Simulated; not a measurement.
# Pb4As2O6I4, r2SCAN: a self-consistent calculation at fixed positions

Program: an electronic-structure code (development build), plane waves with its own PAW datasets. The cell is disordered. It was generated, and needn't be a real material.

## Input

Lengths are in Å, energies in eV and positions fractional. Keys for the starting density, mixing and convergence are left out.

```yaml
crystal:
  lattice:
    - [8.15837, 0.776826, -1.380071]
    - [0.041421, 7.203126, 0.329775]
    - [-0.364996, 0.522374, 7.177048]
  atoms:
    - { symbol: Pb, position: [0.331208, 0.1397, 0.878292] }
    - { symbol: Pb, position: [0.180433, 0.771041, 0.15917] }
    - { symbol: Pb, position: [0.100668, 0.105676, 0.43367] }
    - { symbol: Pb, position: [0.044918, 0.526885, 0.792305] }
    - { symbol: As, position: [0.534794, 0.587118, 0.422467] }
    - { symbol: As, position: [0.893094, 0.515311, 0.350581] }
    - { symbol: O, position: [0.40802, 0.03754, 0.333053] }
    - { symbol: O, position: [0.842678, 0.724717, 0.990946] }
    - { symbol: O, position: [0.432657, 0.390061, 0.142289] }
    - { symbol: O, position: [0.297446, 0.451949, 0.580118] }
    - { symbol: O, position: [0.637559, 0.954363, 0.842543] }
    - { symbol: O, position: [0.746909, 0.773868, 0.636325] }
    - { symbol: I, position: [0.420912, 0.682491, 0.846928] }
    - { symbol: I, position: [0.745277, 0.190061, 0.575423] }
    - { symbol: I, position: [0.738124, 0.346331, 0.982404] }
    - { symbol: I, position: [0.702119, 0.921703, 0.237034] }
kpoints:
  mp_grid: { grid: [3, 3, 3], shift: [0.0, 0.5, 0.0] }
magnetization:
  spin_polarized: false
scf:
  occupations: { method: gaussian, width: 0.0198 }
  lower_state_search: "off"
hamiltonian:
  pseudopotentials: { kind: paw }
  xc: r2scan
basis:
  ecutwfc: 500
```

## Result

- Free energy: -90909.4722 eV per cell, -5681.8420 eV per atom (its zero depends on the PAW datasets)
- Energy extrapolated to zero smearing: -90909.4706 eV per cell
- Valence electrons: 190
- k-points at the start of the run: 14
- Spin: not polarised

Electrons near each atom are the smooth valence density's integral over a sphere (radii in Å: Pb 1.40, As 1.40, O 0.95, I 1.40). The spheres may overlap, only waves up to 11 Å⁻¹ are summed, and the values aren't ionic charges.

| Atom | Electrons |
|---|---|
| Pb 1 | 11.73 |
| Pb 2 | 11.76 |
| Pb 3 | 11.77 |
| Pb 4 | 11.76 |
| As 5 | 13.31 |
| As 6 | 13.56 |
| O 7 | 5.30 |
| O 8 | 5.29 |
| O 9 | 5.30 |
| O 10 | 5.34 |
| O 11 | 5.26 |
| O 12 | 5.27 |
| I 13 | 14.89 |
| I 14 | 14.90 |
| I 15 | 14.94 |
| I 16 | 14.80 |

Long-wave Fourier components of the smooth valence density, as its integral over the cell times exp(-iG·r), in electrons:

| h k l | d, Å | Re | Im |
|---|---|---|---|
| 1 0 0 | 8.070 | -14.1 | 21.2 |
| 0 1 0 | 7.109 | -13.3 | 6.27 |
| 0 0 1 | 6.977 | -0.53 | -3.80 |
| 1 0 -1 | 5.973 | -16.1 | -2.40 |
| 1 1 0 | 5.682 | -0.54 | -6.05 |
| 0 1 1 | 5.371 | 7.18 | 1.16 |
| 1 -1 0 | 5.044 | -12.6 | 5.55 |
| 1 0 1 | 4.780 | -0.53 | -12.0 |
| 0 1 -1 | 4.663 | -9.69 | 18.5 |
| 1 -1 -1 | 4.647 | -2.47 | -6.81 |
| 1 1 -1 | 4.503 | 0.64 | 10.8 |
| 1 1 1 | 4.314 | -5.44 | 7.58 |
| 2 0 0 | 4.035 | -21.9 | 5.41 |
| 2 0 -1 | 3.886 | -2.00 | 11.4 |

This state isn't known to be the ground state.
